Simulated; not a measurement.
# YS4Ag2Cs2, PBE: a self-consistent calculation at fixed positions

Program: an electronic-structure code (development build), plane waves with its own PAW datasets. The cell is a known structure type with other elements put in, at an estimated volume. It was generated, and needn't be a real material.

## Input

Lengths are in Å, energies in eV and positions fractional. Keys for the starting density, mixing and convergence are left out.

```yaml
crystal:
  lattice:
    - [6.298934, 0.0, 0.0]
    - [3.149467, -7.338432, 0.0]
    - [0.0, 0.0, -6.308613]
  atoms:
    - { symbol: "Y", position: [0.0, 0.0, 0.0] }
    - { symbol: S, position: [0.13618, 0.21242, 0.24098] }
    - { symbol: S, position: [0.86382, 0.78758, 0.24098] }
    - { symbol: S, position: [0.3486, 0.78758, 0.75902] }
    - { symbol: S, position: [0.6514, 0.21242, 0.75902] }
    - { symbol: Ag, position: [0.0, 0.0, 0.5] }
    - { symbol: Ag, position: [0.5, 0.0, 0.0] }
    - { symbol: Cs, position: [0.5, 0.5, 0.2603] }
    - { symbol: Cs, position: [0.0, 0.5, 0.7397] }
kpoints:
  mp_grid: { grid: [3, 3, 3], shift: [0.0, 0.5, 0.0] }
magnetization:
  spin_polarized: false
scf:
  occupations: { method: fermi_dirac }
  lower_state_search: "off"
hamiltonian:
  pseudopotentials: { kind: paw }
  xc: pbe
basis:
  ecutwfc: 420
```

## Result

- Free energy: -33987.8945 eV per cell, -3776.4327 eV per atom (its zero depends on the PAW datasets)
- Energy extrapolated to zero smearing: -33987.7777 eV per cell
- Valence electrons: 91
- k-points at the start of the run: 8
- Spin: not polarised

Electrons near each atom are the smooth valence density's integral over a sphere (radii in Å: Y 1.40, S 1.32, Ag 1.40, Cs 1.40). The spheres may overlap, only waves up to 11 Å⁻¹ are summed, and the values aren't ionic charges.

| Atom | Electrons |
|---|---|
| Y 1 | 8.95 |
| S 2 | 5.21 |
| S 3 | 5.21 |
| S 4 | 5.21 |
| S 5 | 5.21 |
| Ag 6 | 17.92 |
| Ag 7 | 17.93 |
| Cs 8 | 6.68 |
| Cs 9 | 6.68 |

Long-wave Fourier components of the smooth valence density, as its integral over the cell times exp(-iG·r), in electrons:

| h k l | d, Å | Re | Im |
|---|---|---|---|
| 0 1 0 | 7.338 | 35.1 | 0.00 |
| 0 0 1 | 6.309 | 9.13 | 0.00 |
| 1 0 0 | 5.788 | 9.26 | 0.00 |
| 1 1 0 | 5.788 | 9.26 | 0.00 |
| 0 1 1 | 4.784 | 8.65 | 0.00 |
| 0 1 -1 | 4.784 | 8.65 | 0.00 |
| 1 0 1 | 4.265 | -23.2 | -0.21 |
| 1 0 -1 | 4.265 | -23.2 | 0.21 |
| 1 1 1 | 4.265 | -23.2 | 0.21 |
| 1 1 -1 | 4.265 | -23.2 | -0.21 |
| 1 2 0 | 3.864 | 6.30 | 0.00 |
| 1 -1 0 | 3.864 | 6.30 | 0.00 |
| 0 2 0 | 3.669 | 30.7 | 0.00 |
| 1 2 1 | 3.295 | -21.1 | 18.3 |

This state isn't known to be the ground state.
